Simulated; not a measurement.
# CsCdBr3, a composed functional with spin-orbit coupling: a self-consistent calculation at fixed positions

Program: an electronic-structure code (development build), plane waves with its own PAW datasets. The cell is a known structure type with other elements put in, then strained and with its atoms displaced. It was generated, and needn't be a real material.

## Input

Lengths are in Å, energies in eV and positions fractional. Keys for the starting density, mixing and convergence are left out.

```yaml
crystal:
  lattice:
    - [5.470579, -0.057351, -0.011884]
    - [-0.057351, 5.462301, 0.00787]
    - [-0.011884, 0.00787, 5.535921]
  atoms:
    - { symbol: Cs, position: [0.997155, 0.01712, 0.99024] }
    - { symbol: Cd, position: [0.49597, 0.543988, 0.47142] }
    - { symbol: Br, position: [0.944393, 0.510218, 0.516338] }
    - { symbol: Br, position: [0.51342, 0.017528, 0.455917] }
    - { symbol: Br, position: [0.503786, 0.511411, 0.012153] }
kpoints:
  mp_grid: { grid: [2, 2, 2], shift: [0, 0, 0] }
magnetization:
  noncollinear: true
  spin_orbit: true
scf:
  occupations: { method: fermi_dirac }
hamiltonian:
  pseudopotentials: { kind: paw_fr }
  xc:
    exchange: pbe
    correlation: pbe
    exx: { coeff: 0.11, omega: 0.185 }
basis:
  ecutwfc: 420
```

## Result

The hybrid ran on the mesh above. Its free energy and density were then corrected to a 4×4×3 mesh, by adding the change that a PBE run showed between the two meshes.

- Free energy: -22289.3672 eV per cell, -4457.8734 eV per atom (its zero depends on the PAW datasets)
- Valence electrons: 50
- k-points at the start of the run: 8
- Spin: spinor wavefunctions, with every site's spin moment under 0.01 μB

Electrons near each atom are the smooth valence density's integral over a sphere (radii in Å: Cs 1.40, Cd 1.40, Br 1.40). The spheres may overlap, only waves up to 11 Å⁻¹ are summed, and the values aren't ionic charges.

| Atom | Electrons |
|---|---|
| Cs 1 | 6.68 |
| Cd 2 | 18.70 |
| Br 3 | 6.16 |
| Br 4 | 6.14 |
| Br 5 | 6.14 |

Long-wave Fourier components of the smooth valence density, as its integral over the cell times exp(-iG·r), in electrons:

| h k l | d, Å | Re | Im |
|---|---|---|---|
| 0 0 1 | 5.536 | -16.1 | -4.09 |
| 1 0 0 | 5.470 | -16.9 | 2.15 |
| 0 1 0 | 5.461 | -15.9 | 4.21 |
| 1 -1 0 | 3.906 | 15.3 | 3.54 |
| 1 0 -1 | 3.899 | 15.7 | -6.16 |
| 0 1 1 | 3.893 | 15.6 | -2.47 |
| 1 0 1 | 3.882 | 15.4 | 3.68 |
| 0 1 -1 | 3.882 | 14.3 | -5.85 |
| 1 1 0 | 3.825 | 15.3 | -4.99 |
| 1 -1 -1 | 3.199 | -1.36 | -0.25 |
| 1 -1 1 | 3.184 | 0.27 | -3.99 |
| 1 1 -1 | 3.148 | -0.46 | 5.05 |
| 1 1 1 | 3.145 | -1.22 | 1.21 |
| 0 0 2 | 2.768 | 21.2 | 5.17 |

This state isn't known to be the ground state.
